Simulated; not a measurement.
# Pb3Nd, r2SCAN: a self-consistent calculation at fixed positions

Program: an electronic-structure code (development build), plane waves with its own PAW datasets. The cell is a known structure type with other elements put in, then strained and with its atoms displaced. It was generated, and needn't be a real material.

## Input

Lengths are in Å, energies in eV and positions fractional. Keys for the starting density, mixing and convergence are left out.

```yaml
crystal:
  lattice:
    - [4.995719, -0.007077, -0.012577]
    - [-0.007077, 4.994566, 0.015182]
    - [-0.012577, 0.015182, 4.856865]
  atoms:
    - { symbol: Pb, position: [0.97168, 0.498073, 0.465905] }
    - { symbol: Pb, position: [0.536496, 0.022274, 0.483264] }
    - { symbol: Pb, position: [0.531647, 0.506633, 0.016357] }
    - { symbol: Nd, position: [0.976838, 0.032272, 0.019058] }
kpoints:
  mp_grid: { grid: [4, 4, 4], shift: [0.5, 0.0, 0.5] }
magnetization:
  spin_polarized: false
scf:
  occupations: { method: fermi_dirac }
  lower_state_search: standard
hamiltonian:
  pseudopotentials: { kind: paw }
  xc: r2scan
basis:
  ecutwfc: 500
```

## Result

- Free energy: -43106.6188 eV per cell, -10776.6547 eV per atom (its zero depends on the PAW datasets)
- Energy extrapolated to zero smearing: -43106.4479 eV per cell
- Valence electrons: 56
- k-points at the start of the run: 32
- Spin: not polarised

Electrons near each atom are the smooth valence density's integral over a sphere (radii in Å: Pb 1.40, Nd 1.40). The spheres may overlap, only waves up to 11 Å⁻¹ are summed, and the values aren't ionic charges.

| Atom | Electrons |
|---|---|
| Pb 1 | 12.09 |
| Pb 2 | 12.08 |
| Pb 3 | 12.07 |
| Nd 4 | 11.52 |

Long-wave Fourier components of the smooth valence density, as the integral over the cell of the density times exp(-iG·r), in electrons:

| h k l | d, Å | Re | Im |
|---|---|---|---|
| 1 0 0 | 4.996 | -0.46 | 8.05 |
| 0 1 0 | 4.995 | -0.97 | -3.26 |
| 0 0 1 | 4.857 | -0.53 | -5.73 |
| 1 -1 0 | 3.537 | -1.44 | 0.71 |
| 1 1 0 | 3.527 | -0.50 | -0.98 |
| 0 1 1 | 3.493 | -1.54 | 0.98 |
| 1 0 -1 | 3.491 | -1.73 | 0.42 |
| 1 0 1 | 3.474 | -0.03 | -1.59 |
| 0 1 -1 | 3.471 | -0.92 | -0.78 |
| 1 -1 -1 | 2.870 | 26.7 | 0.72 |
| 1 1 1 | 2.855 | 26.1 | -2.53 |
| 1 1 -1 | 2.853 | 26.5 | -3.97 |
| 1 -1 1 | 2.848 | 26.4 | 2.32 |
| 2 0 0 | 2.498 | 21.3 | -1.34 |

This state isn't known to be the ground state. Spin polarisation was switched off, and a magnetic state may lie much lower.
